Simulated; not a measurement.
# Cu2Y2B2, PBEsol: a self-consistent calculation at fixed positions

Program: an electronic-structure code (development build), plane waves with its own PAW datasets. The cell is a known structure type with other elements put in, at an estimated volume. It was generated, and needn't be a real material.

## Input

Lengths are in Å, energies in eV and positions fractional. Keys for the starting density, mixing and convergence are left out.

```yaml
crystal:
  lattice:
    - [3.963168, 0.0, 0.0]
    - [-1.981584, 3.432207, 0.0]
    - [0.0, 0.0, 7.117839]
  atoms:
    - { symbol: Cu, position: [0.3333, 0.6667, 0.25] }
    - { symbol: Cu, position: [0.6666, 0.3333, 0.75] }
    - { symbol: "Y", position: [0.0, 0.0, 0.0] }
    - { symbol: "Y", position: [0.0, 0.0, 0.5] }
    - { symbol: B, position: [0.3333, 0.6667, 0.75] }
    - { symbol: B, position: [0.6666, 0.3333, 0.25] }
kpoints:
  mp_grid: { grid: [5, 5, 3], shift: [0.0, 0.0, 0.5] }
magnetization:
  spin_polarized: false
scf:
  occupations: { method: fermi_dirac }
  lower_state_search: "off"
hamiltonian:
  pseudopotentials: { kind: paw }
  xc: pbesol
basis:
  ecutwfc: 420
```

## Result

- Free energy: -21073.7546 eV per cell, -3512.2924 eV per atom (its zero depends on the PAW datasets)
- Energy extrapolated to zero smearing: -21073.6617 eV per cell
- Valence electrons: 66
- k-points at the start of the run: 18
- Spin: not polarised

Electrons near each atom are the smooth valence density's integral over a sphere (radii in Å: Cu 1.40, Y 1.40, B 1.15). The spheres may overlap, only waves up to 11 Å⁻¹ are summed, and the values aren't ionic charges.

| Atom | Electrons |
|---|---|
| Cu 1 | 18.74 |
| Cu 2 | 18.74 |
| Y 3 | 8.84 |
| Y 4 | 8.84 |
| B 5 | 2.50 |
| B 6 | 2.50 |

Long-wave Fourier components of the smooth valence density, as its integral over the cell times exp(-iG·r), in electrons:

| h k l | d, Å | Re | Im |
|---|---|---|---|
| 0 0 2 | 3.559 | -22.1 | 0.00 |
| 0 1 0 | 3.432 | -4.95 | 0.00 |
| 1 0 0 | 3.432 | -4.97 | -0.01 |
| 1 -1 0 | 3.432 | -4.97 | -0.01 |
| 0 1 1 | 3.092 | 23.0 | 0.00 |
| 0 1 -1 | 3.092 | -23.0 | 0.00 |
| 1 0 1 | 3.092 | -23.0 | -0.01 |
| 1 0 -1 | 3.092 | 23.0 | 0.01 |
| 1 -1 1 | 3.092 | 23.0 | 0.01 |
| 1 -1 -1 | 3.092 | -23.0 | -0.01 |
| 0 1 2 | 2.470 | 22.1 | 0.00 |
| 0 1 -2 | 2.470 | 22.1 | 0.00 |
| 1 0 2 | 2.470 | 22.1 | 0.00 |
| 1 0 -2 | 2.470 | 22.1 | 0.00 |

This state isn't known to be the ground state.
